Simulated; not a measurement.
# FeTi, a composed functional: a self-consistent calculation at fixed positions

Program: an electronic-structure code (development build), plane waves with its own PAW datasets. The cell is a crystal's, with a point defect. It was generated, and needn't be a real material.

## Input

Lengths are in Å, energies in eV and positions fractional. Keys for the starting density, mixing and convergence are left out.

```yaml
crystal:
  lattice:
    - [0.066455, 3.151572, 3.012672]
    - [3.256975, -0.012678, 3.091805]
    - [3.251442, 3.225172, -0.007145]
  atoms:
    - { symbol: Fe, position: [0.006848, 0.992092, 0.00922], spin: 4.0 }
    - { symbol: Ti, position: [0.251612, 0.236032, 0.27127], spin: 1.0 }
kpoints:
  mp_grid: { grid: [3, 3, 3], shift: [0, 0, 0] }
magnetization:
  spin_polarized: true
scf:
  occupations: { method: fermi_dirac, width: 0.0798 }
hamiltonian:
  pseudopotentials: { kind: paw }
  xc:
    exchange: pbe
    correlation: pbe
    exx: { coeff: 0.403, omega: 0.258 }
basis:
  ecutwfc: 420
```

## Result

The hybrid ran on the mesh above. Its free energy and density were then corrected to a 5×5×5 mesh, by adding the change that a PBE run showed between the two meshes.

- Free energy: -6974.0672 eV per cell, -3487.0336 eV per atom (its zero depends on the PAW datasets)
- Valence electrons: 28
- k-points at the start of the run: 14
- Spin: collinear
- Total spin moment of the cell: about 0.2 μB

Electrons near each atom are the smooth valence density's integral over a sphere (radii in Å: Fe 1.40, Ti 1.40). The spheres may overlap, only waves up to 11 Å⁻¹ are summed, and the values aren't ionic charges. The spin moments are the program's own, from other spheres that don't overlap.

| Atom | Electrons | Spin moment, μB |
|---|---|---|
| Fe 1 | 15.08 | 3.26 |
| Ti 2 | 10.59 | -1.93 |

Long-wave Fourier components of the smooth valence density, as its integral over the cell times exp(-iG·r), in electrons:

| h k l | d, Å | Re | Im |
|---|---|---|---|
| 0 1 0 | 3.682 | 13.3 | -7.67 |
| 0 0 1 | 3.670 | 11.4 | -8.93 |
| 1 1 1 | 3.658 | 13.0 | 7.63 |
| 1 0 0 | 3.558 | 12.2 | -8.64 |
| 0 1 1 | 3.220 | 4.12 | 0.20 |
| 1 0 1 | 3.193 | 4.17 | -0.04 |
| 1 1 0 | 3.054 | 4.09 | -0.51 |
| 1 1 2 | 2.290 | 15.1 | -2.13 |
| 1 -1 0 | 2.246 | 14.9 | -1.42 |
| 1 2 1 | 2.242 | 15.1 | 0.17 |
| 0 1 -1 | 2.239 | 14.8 | 2.26 |
| 1 0 -1 | 2.191 | 14.7 | 0.82 |
| 2 1 1 | 2.177 | 14.6 | -1.23 |
| 1 2 2 | 1.949 | 7.65 | -5.17 |

This state isn't known to be the ground state.
